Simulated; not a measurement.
# LiSr2NiO6, r2SCAN +U: a self-consistent calculation at fixed positions

Program: an electronic-structure code (development build), plane waves with its own PAW datasets. The cell is a known structure type with other elements put in, at an estimated volume. It was generated, and needn't be a real material.

## Input

Lengths are in Å, energies in eV and positions fractional. Keys for the starting density, mixing and convergence are left out.

```yaml
crystal:
  lattice:
    - [0.0, 3.9080031, 3.9080031]
    - [3.9080031, 0.0, 3.9080031]
    - [3.9080031, 3.9080031, 0.0]
  symmetry: { detect: false, time_reversal: true }
  atoms:
    - { symbol: Li, position: [0.5, 0.5, 0.5] }
    - { symbol: Sr, position: [0.25, 0.25, 0.25] }
    - { symbol: Sr, position: [0.75, 0.75, 0.75] }
    - { symbol: Ni, position: [0.0, 0.0, 0.0], spin: 2.0 }
    - { symbol: O, position: [0.767, 0.233, 0.233] }
    - { symbol: O, position: [0.233, 0.767, 0.233] }
    - { symbol: O, position: [0.233, 0.767, 0.767] }
    - { symbol: O, position: [0.767, 0.233, 0.767] }
    - { symbol: O, position: [0.233, 0.233, 0.767] }
    - { symbol: O, position: [0.767, 0.767, 0.233] }
kpoints:
  mp_grid: { grid: [4, 4, 4], shift: [0.0, 0.0, 0.0] }
magnetization:
  spin_polarized: true
scf:
  occupations: { method: fermi_dirac, width: 0.0548 }
  lower_state_search: standard
hamiltonian:
  pseudopotentials: { kind: paw }
  xc: r2scan
  hubbard:
    projectors: all-electron-ortho-atomic
    sites: [{ species: Ni, l: d, u_eff: 2.17 }]
basis:
  ecutwfc: 500
```

## Result

- Free energy: -16572.4900 eV per cell, -1657.2490 eV per atom (its zero depends on the PAW datasets)
- Energy extrapolated to zero smearing: -16572.4554 eV per cell
- Valence electrons: 77
- k-points at the start of the run: 36
- Spin: collinear
- Total spin moment of the cell: about 3.0 μB

Electrons near each atom are the smooth valence density's integral over a sphere (radii in Å: Li 1.40, Sr 1.40, Ni 1.38, O 0.95). The spheres may overlap, only waves up to 11 Å⁻¹ are summed, and the values aren't ionic charges. The spin moments are the program's own, from other spheres that don't overlap.

| Atom | Electrons | Spin moment, μB |
|---|---|---|
| Li 1 | 3.35 | 0.00 |
| Sr 2 | 8.00 | -0.01 |
| Sr 3 | 8.00 | -0.01 |
| Ni 4 | 19.73 | -0.19 |
| O 5 | 5.57 | 0.48 |
| O 6 | 5.57 | 0.48 |
| O 7 | 5.57 | 0.48 |
| O 8 | 5.57 | 0.48 |
| O 9 | 5.57 | 0.48 |
| O 10 | 5.57 | 0.48 |

Eigenvalues of the Hubbard occupation matrices (spin up; spin down):

- Ni 4 3d: 0.46 0.46 1.00 1.00 1.00; 0.59 0.59 0.98 0.98 0.98

Long-wave Fourier components of the smooth valence density, as its integral over the cell times exp(-iG·r), in electrons:

| h k l | d, Å | Re | Im |
|---|---|---|---|
| 0 1 0 | 4.513 | 16.6 | 0.00 |
| 1 0 0 | 4.513 | 16.6 | 0.00 |
| 0 0 1 | 4.513 | 16.6 | 0.00 |
| 1 1 1 | 4.513 | 16.6 | 0.00 |
| 1 1 0 | 3.908 | 15.3 | 0.00 |
| 0 1 1 | 3.908 | 15.3 | 0.00 |
| 1 0 1 | 3.908 | 15.3 | 0.00 |
| 1 -1 0 | 2.763 | 14.9 | 0.00 |
| 0 1 -1 | 2.763 | 14.9 | 0.00 |
| 1 0 -1 | 2.763 | 14.9 | 0.00 |
| 1 2 1 | 2.763 | 14.9 | 0.00 |
| 2 1 1 | 2.763 | 14.9 | 0.00 |
| 1 1 2 | 2.763 | 14.9 | 0.00 |
| 1 -1 1 | 2.357 | 9.33 | 0.00 |

This state isn't known to be the ground state.
